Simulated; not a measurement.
# Nb4Pt4Si4, PBEsol: a self-consistent calculation at fixed positions

Program: an electronic-structure code (development build), plane waves with its own PAW datasets. The cell is strained, with displaced atoms. It was generated, and needn't be a real material.

## Input

Lengths are in Å, energies in eV and positions fractional. Keys for the starting density, mixing and convergence are left out.

```yaml
crystal:
  lattice:
    - [6.45772, -0.109885, 0.067472]
    - [-0.065423, 3.789676, -0.036806]
    - [0.077418, -0.070931, 7.387504]
  atoms:
    - { symbol: Nb, position: [0.021546, 0.243685, 0.182707] }
    - { symbol: Nb, position: [0.492376, 0.759378, 0.681949] }
    - { symbol: Nb, position: [0.542402, 0.287215, 0.336656] }
    - { symbol: Nb, position: [0.982278, 0.690542, 0.812683] }
    - { symbol: Pt, position: [0.157686, 0.275583, 0.57417] }
    - { symbol: Pt, position: [0.360373, 0.765442, 0.081026] }
    - { symbol: Pt, position: [0.655961, 0.272243, 0.925995] }
    - { symbol: Pt, position: [0.862826, 0.72735, 0.425833] }
    - { symbol: Si, position: [0.780668, 0.277796, 0.632147] }
    - { symbol: Si, position: [0.731248, 0.765067, 0.134681] }
    - { symbol: Si, position: [0.280649, 0.21938, 0.88923] }
    - { symbol: Si, position: [0.211158, 0.740351, 0.360853] }
kpoints:
  mp_grid: { grid: [3, 5, 3], shift: [0.0, 0.0, 0.5] }
magnetization:
  spin_polarized: false
scf:
  occupations: { method: methfessel_paxton, width: 0.1645 }
  lower_state_search: "off"
hamiltonian:
  pseudopotentials: { kind: paw }
  xc: pbesol
basis:
  ecutwfc: 420
```

## Result

- Free energy: -70011.2322 eV per cell, -5834.2693 eV per atom (its zero depends on the PAW datasets)
- Energy extrapolated to zero smearing: -70011.2323 eV per cell
- Valence electrons: 140
- k-points at the start of the run: 23
- Spin: not polarised

Electrons near each atom are the smooth valence density's integral over a sphere (radii in Å: Nb 1.40, Pt 1.40, Si 1.40). The spheres may overlap, only waves up to 11 Å⁻¹ are summed, and the values aren't ionic charges.

| Atom | Electrons |
|---|---|
| Nb 1 | 11.46 |
| Nb 2 | 11.33 |
| Nb 3 | 11.36 |
| Nb 4 | 11.45 |
| Pt 5 | 17.37 |
| Pt 6 | 17.45 |
| Pt 7 | 17.43 |
| Pt 8 | 17.56 |
| Si 9 | 4.33 |
| Si 10 | 4.12 |
| Si 11 | 4.03 |
| Si 12 | 4.30 |

Long-wave Fourier components of the smooth valence density, as its integral over the cell times exp(-iG·r), in electrons:

| h k l | d, Å | Re | Im |
|---|---|---|---|
| 0 0 1 | 7.385 | -1.55 | -0.33 |
| 1 0 0 | 6.454 | 0.67 | 1.95 |
| 1 0 1 | 4.910 | -15.8 | -0.25 |
| 1 0 -1 | 4.811 | -15.2 | 1.10 |
| 0 1 0 | 3.788 | -8.65 | -0.26 |
| 0 0 2 | 3.693 | 8.53 | 0.06 |
| 0 1 -1 | 3.396 | 4.01 | 2.40 |
| 0 1 1 | 3.345 | 2.24 | -2.45 |
| 1 -1 0 | 3.316 | -3.94 | -2.54 |
| 1 0 2 | 3.234 | -29.8 | 0.66 |
| 2 0 0 | 3.227 | 9.92 | -1.82 |
| 1 1 0 | 3.219 | -2.61 | -3.56 |
| 1 0 -2 | 3.177 | 26.6 | -1.39 |
| 1 -1 1 | 3.056 | -26.0 | -1.75 |

This state isn't known to be the ground state.
